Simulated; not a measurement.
# Zn10La5, PBE: a self-consistent calculation at fixed positions

Program: an electronic-structure code (development build), plane waves with its own PAW datasets. The cell is a slab in vacuum. It was generated, and needn't be a real material.

## Input

Lengths are in Å, energies in eV and positions fractional. Keys for the starting density, mixing and convergence are left out.

```yaml
crystal:
  lattice:
    - [4.610399, 0.0, 0.0]
    - [-0.03371, 3.786, 0.0]
    - [0.0, 0.0, 27.683962]
  atoms:
    - { symbol: Zn, position: [0.387111, 0.51991, 0.0683] }
    - { symbol: Zn, position: [0.857127, 0.464211, 0.213058] }
    - { symbol: Zn, position: [0.406957, 0.440069, 0.356936] }
    - { symbol: Zn, position: [0.880474, 0.406039, 0.495848] }
    - { symbol: Zn, position: [0.401441, 0.465718, 0.64278] }
    - { symbol: Zn, position: [0.915917, 0.537791, 0.119872] }
    - { symbol: Zn, position: [0.404132, 0.551677, 0.25999] }
    - { symbol: Zn, position: [0.886914, 0.487853, 0.399443] }
    - { symbol: Zn, position: [0.394251, 0.544348, 0.547946] }
    - { symbol: Zn, position: [0.904955, 0.456362, 0.690418] }
    - { symbol: La, position: [0.948876, 0.981729, 0.02811] }
    - { symbol: La, position: [0.431101, 0.035842, 0.159964] }
    - { symbol: La, position: [0.913261, 0.983736, 0.306929] }
    - { symbol: La, position: [0.410636, 0.007925, 0.459453] }
    - { symbol: La, position: [0.90058, 0.034213, 0.597316] }
kpoints:
  mp_grid: { grid: [4, 5, 1], shift: [0.0, 0.5, 0.0] }
magnetization:
  spin_polarized: false
scf:
  occupations: { method: fermi_dirac }
  lower_state_search: "off"
hamiltonian:
  pseudopotentials: { kind: paw }
  xc: pbe
basis:
  ecutwfc: 420
```

## Result

- Free energy: -64443.0378 eV per cell, -4296.2025 eV per atom (its zero depends on the PAW datasets)
- Energy extrapolated to zero smearing: -64442.7913 eV per cell
- Valence electrons: 175
- k-points at the start of the run: 11
- Spin: not polarised

Electrons near each atom are the smooth valence density's integral over a sphere (radii in Å: Zn 1.40, La 1.40). The spheres may overlap, only waves up to 11 Å⁻¹ are summed, and the values aren't ionic charges.

| Atom | Electrons |
|---|---|
| Zn 1 | 11.29 |
| Zn 2 | 11.31 |
| Zn 3 | 11.26 |
| Zn 4 | 11.31 |
| Zn 5 | 11.18 |
| Zn 6 | 11.35 |
| Zn 7 | 11.26 |
| Zn 8 | 11.26 |
| Zn 9 | 11.26 |
| Zn 10 | 10.99 |
| La 11 | 8.21 |
| La 12 | 8.23 |
| La 13 | 8.24 |
| La 14 | 8.23 |
| La 15 | 8.23 |

Long-wave Fourier components of the smooth valence density, as its integral over the cell times exp(-iG·r), in electrons:

| h k l | d, Å | Re | Im |
|---|---|---|---|
| 0 0 1 | 27.684 | -37.4 | -47.2 |
| 0 0 2 | 13.842 | 7.47 | -38.2 |
| 0 0 3 | 9.228 | 9.59 | -6.43 |
| 0 0 4 | 6.921 | -8.31 | -4.11 |
| 0 0 5 | 5.537 | -8.84 | -14.7 |
| 0 0 6 | 4.614 | 4.91 | -12.4 |
| 1 0 0 | 4.610 | 3.44 | 5.26 |
| 1 0 1 | 4.548 | 6.41 | 1.58 |
| 1 0 -1 | 4.548 | 2.87 | -5.13 |
| 1 0 2 | 4.374 | -0.93 | -5.67 |
| 1 0 -2 | 4.374 | 0.86 | -3.11 |
| 1 0 3 | 4.124 | 4.44 | -17.7 |
| 1 0 -3 | 4.124 | -4.53 | 4.44 |
| 0 0 7 | 3.955 | -12.9 | 13.5 |

This state isn't known to be the ground state.
